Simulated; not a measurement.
# Ge4Ca2Be4, a composed functional: a self-consistent calculation at fixed positions

Program: an electronic-structure code (development build), plane waves with its own PAW datasets. The cell is strained, with displaced atoms. It was generated, and needn't be a real material.

## Input

Lengths are in Å, energies in eV and positions fractional. Keys for the starting density, mixing and convergence are left out.

```yaml
crystal:
  lattice:
    - [3.998424, -0.042054, 0.028634]
    - [-0.042054, 3.852213, -0.035767]
    - [0.070659, -0.088261, 10.024774]
  atoms:
    - { symbol: Ge, position: [0.25621, 0.253679, 0.364174] }
    - { symbol: Ge, position: [0.755255, 0.739706, 0.621276] }
    - { symbol: Ca, position: [0.25087, 0.249749, 0.747052] }
    - { symbol: Ca, position: [0.755242, 0.761224, 0.253616] }
    - { symbol: Be, position: [0.2521, 0.256367, 0.110734] }
    - { symbol: Be, position: [0.748868, 0.73921, 0.885789] }
    - { symbol: Ge, position: [0.749836, 0.252724, 0.999513] }
    - { symbol: Ge, position: [0.256388, 0.746799, 0.001068] }
    - { symbol: Be, position: [0.7297, 0.237293, 0.499834] }
    - { symbol: Be, position: [0.258785, 0.754651, 0.493816] }
kpoints:
  mp_grid: { grid: [3, 3, 1], shift: [0, 0, 0] }
magnetization:
  spin_polarized: false
scf:
  occupations: { method: fermi_dirac }
hamiltonian:
  pseudopotentials: { kind: paw }
  xc: { preset: r2scan0, exx: 0.206 }
basis:
  ecutwfc: 500
```

## Result

The hybrid ran on the mesh above. Its free energy and density were then corrected to a 5×5×2 mesh, by adding the change that an r2SCAN run showed between the two meshes.

- Free energy: -21227.0423 eV per cell, -2122.7042 eV per atom (its zero depends on the PAW datasets)
- Valence electrons: 84
- k-points at the start of the run: 5
- Spin: not polarised

Electrons near each atom are the smooth valence density's integral over a sphere (radii in Å: Ge 1.40, Ca 1.40, Be 1.31). The spheres may overlap, only waves up to 11 Å⁻¹ are summed, and the values aren't ionic charges.

| Atom | Electrons |
|---|---|
| Ge 1 | 13.23 |
| Ge 2 | 13.26 |
| Ca 3 | 8.48 |
| Ca 4 | 8.50 |
| Be 5 | 2.22 |
| Be 6 | 2.15 |
| Ge 7 | 13.31 |
| Ge 8 | 13.31 |
| Be 9 | 1.96 |
| Be 10 | 1.94 |

Long-wave Fourier components of the smooth valence density, as its integral over the cell times exp(-iG·r), in electrons:

| h k l | d, Å | Re | Im |
|---|---|---|---|
| 0 0 1 | 10.023 | 7.04 | -0.95 |
| 0 0 2 | 5.011 | 10.4 | -0.01 |
| 1 0 0 | 3.997 | -0.55 | 0.01 |
| 0 1 0 | 3.851 | -0.89 | -0.03 |
| 1 0 1 | 3.731 | -4.28 | -0.43 |
| 1 0 -1 | 3.695 | 3.71 | -1.08 |
| 0 1 -1 | 3.617 | 3.79 | 0.02 |
| 0 1 1 | 3.574 | -3.63 | -1.50 |
| 0 0 3 | 3.341 | 34.5 | 1.91 |
| 1 0 2 | 3.146 | 17.4 | 1.10 |
| 1 0 -2 | 3.104 | -18.5 | 2.49 |
| 0 1 -2 | 3.080 | -18.8 | 1.37 |
| 0 1 2 | 3.028 | 17.2 | 2.18 |
| 1 -1 0 | 2.803 | 10.4 | -0.55 |

This state isn't known to be the ground state.
